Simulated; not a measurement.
# Rb4Ge2In4, r2SCAN: a self-consistent calculation at fixed positions

Program: an electronic-structure code (development build), plane waves with its own PAW datasets. The cell is a known structure type with other elements put in, at an estimated volume. It was generated, and needn't be a real material.

## Input

Lengths are in Å, energies in eV and positions fractional. Keys for the starting density, mixing and convergence are left out.

```yaml
crystal:
  lattice:
    - [0.0, 0.0, 6.915253]
    - [6.960079, -3.71264, 3.457626]
    - [6.960079, 3.71264, -3.457626]
  atoms:
    - { symbol: Rb, position: [0.3417, 0.0125, 0.6959] }
    - { symbol: Rb, position: [0.6583, 0.9875, 0.3041] }
    - { symbol: Rb, position: [0.1583, 0.6959, 0.0125] }
    - { symbol: Rb, position: [0.8417, 0.3041, 0.9875] }
    - { symbol: Ge, position: [0.25, 0.5, 0.5] }
    - { symbol: Ge, position: [0.75, 0.5, 0.5] }
    - { symbol: In, position: [0.3189, 0.7838, 0.4216] }
    - { symbol: In, position: [0.6811, 0.2162, 0.5784] }
    - { symbol: In, position: [0.1811, 0.4216, 0.7838] }
    - { symbol: In, position: [0.8189, 0.5784, 0.2162] }
kpoints:
  mp_grid: { grid: [4, 3, 3], shift: [0.0, 0.0, 0.0] }
magnetization:
  spin_polarized: false
scf:
  occupations: { method: fermi_dirac }
  lower_state_search: "off"
hamiltonian:
  pseudopotentials: { kind: paw }
  xc: r2scan
basis:
  ecutwfc: 500
```

## Result

- Free energy: -44165.0239 eV per cell, -4416.5024 eV per atom (its zero depends on the PAW datasets)
- Energy extrapolated to zero smearing: -44164.9136 eV per cell
- Valence electrons: 116
- k-points at the start of the run: 14
- Spin: not polarised

Electrons near each atom are the smooth valence density's integral over a sphere (radii in Å: Rb 1.40, Ge 1.40, In 1.40). The spheres may overlap, only waves up to 11 Å⁻¹ are summed, and the values aren't ionic charges.

| Atom | Electrons |
|---|---|
| Rb 1 | 7.50 |
| Rb 2 | 7.50 |
| Rb 3 | 7.50 |
| Rb 4 | 7.50 |
| Ge 5 | 13.06 |
| Ge 6 | 13.06 |
| In 7 | 11.55 |
| In 8 | 11.55 |
| In 9 | 11.55 |
| In 10 | 11.55 |

Long-wave Fourier components of the smooth valence density, as its integral over the cell times exp(-iG·r), in electrons:

| h k l | d, Å | Re | Im |
|---|---|---|---|
| 0 1 1 | 6.960 | 30.9 | 0.00 |
| 0 0 1 | 6.551 | -31.2 | 0.00 |
| 0 1 0 | 6.551 | -31.2 | 0.00 |
| 1 0 -2 | 4.093 | -14.8 | 0.00 |
| 1 2 0 | 4.093 | 14.8 | 0.00 |
| 1 1 1 | 4.093 | -14.8 | 0.00 |
| 1 -1 -1 | 4.093 | 14.8 | 0.00 |
| 0 1 2 | 3.935 | -27.9 | 0.00 |
| 0 2 1 | 3.935 | -27.9 | 0.00 |
| 0 1 -1 | 3.713 | -10.4 | 0.00 |
| 0 2 2 | 3.480 | -25.1 | 0.00 |
| 2 1 -1 | 3.458 | 32.5 | 0.00 |
| 0 0 2 | 3.276 | 16.6 | 0.00 |
| 0 2 0 | 3.276 | 16.6 | 0.00 |

This state isn't known to be the ground state.
